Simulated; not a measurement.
# Li3BrO, Hartree-Fock: a self-consistent calculation at fixed positions

Program: an electronic-structure code (development build), plane waves with its own PAW datasets. The cell is strained, with displaced atoms. It was generated, and needn't be a real material.

## Input

Lengths are in Å, energies in eV and positions fractional. Keys for the starting density, mixing and convergence are left out.

```yaml
crystal:
  lattice:
    - [4.063167, -0.016891, -0.069844]
    - [-0.016891, 3.965546, -0.012339]
    - [-0.069844, -0.012339, 4.068236]
  atoms:
    - { symbol: Li, position: [0.509198, 0.98223, 0.019583] }
    - { symbol: Li, position: [0.982146, 0.485008, 0.003367] }
    - { symbol: Li, position: [0.995703, 0.012477, 0.520164] }
    - { symbol: Br, position: [0.468881, 0.502567, 0.502448] }
    - { symbol: O, position: [0.01126, 0.014348, 0.001503] }
kpoints:
  mp_grid: { grid: [3, 3, 3], shift: [0, 0, 0] }
magnetization:
  spin_polarized: false
scf:
  occupations: { method: fermi_dirac }
hamiltonian:
  pseudopotentials: { kind: paw }
  xc: hf
basis:
  ecutwfc: 420
```

## Result

The hybrid ran on the mesh above. Its free energy and density were then corrected to a 5×5×5 mesh, by adding the change that a PBE run showed between the two meshes.

- Free energy: -3919.0771 eV per cell, -783.8154 eV per atom (its zero depends on the PAW datasets)
- Valence electrons: 22
- k-points at the start of the run: 14
- Spin: not polarised

Electrons near each atom are the smooth valence density's integral over a sphere (radii in Å: Li 1.40, Br 1.40, O 0.95). The spheres may overlap, only waves up to 11 Å⁻¹ are summed, and the values aren't ionic charges.

| Atom | Electrons |
|---|---|
| Li 1 | 2.96 |
| Li 2 | 3.16 |
| Li 3 | 3.00 |
| Br 4 | 6.22 |
| O 5 | 5.78 |

Long-wave Fourier components of the smooth valence density, as its integral over the cell times exp(-iG·r), in electrons:

| h k l | d, Å | Re | Im |
|---|---|---|---|
| 0 0 1 | 4.066 | 3.27 | -0.02 |
| 1 0 0 | 4.061 | 3.33 | -0.84 |
| 0 1 0 | 3.965 | 3.28 | -0.56 |
| 1 0 -1 | 2.924 | 5.60 | 0.14 |
| 1 -1 0 | 2.849 | 5.37 | 1.12 |
| 0 1 -1 | 2.848 | 5.35 | -0.26 |
| 0 1 1 | 2.830 | 5.38 | -0.32 |
| 1 0 1 | 2.825 | 5.31 | 0.77 |
| 1 1 0 | 2.825 | 5.27 | -0.83 |
| 1 -1 -1 | 2.355 | -2.63 | -0.60 |
| 1 1 -1 | 2.352 | -2.65 | -1.65 |
| 1 -1 1 | 2.312 | -2.56 | 0.28 |
| 1 1 1 | 2.290 | -2.60 | -0.74 |
| 0 0 2 | 2.033 | 8.32 | -0.89 |

This state isn't known to be the ground state.
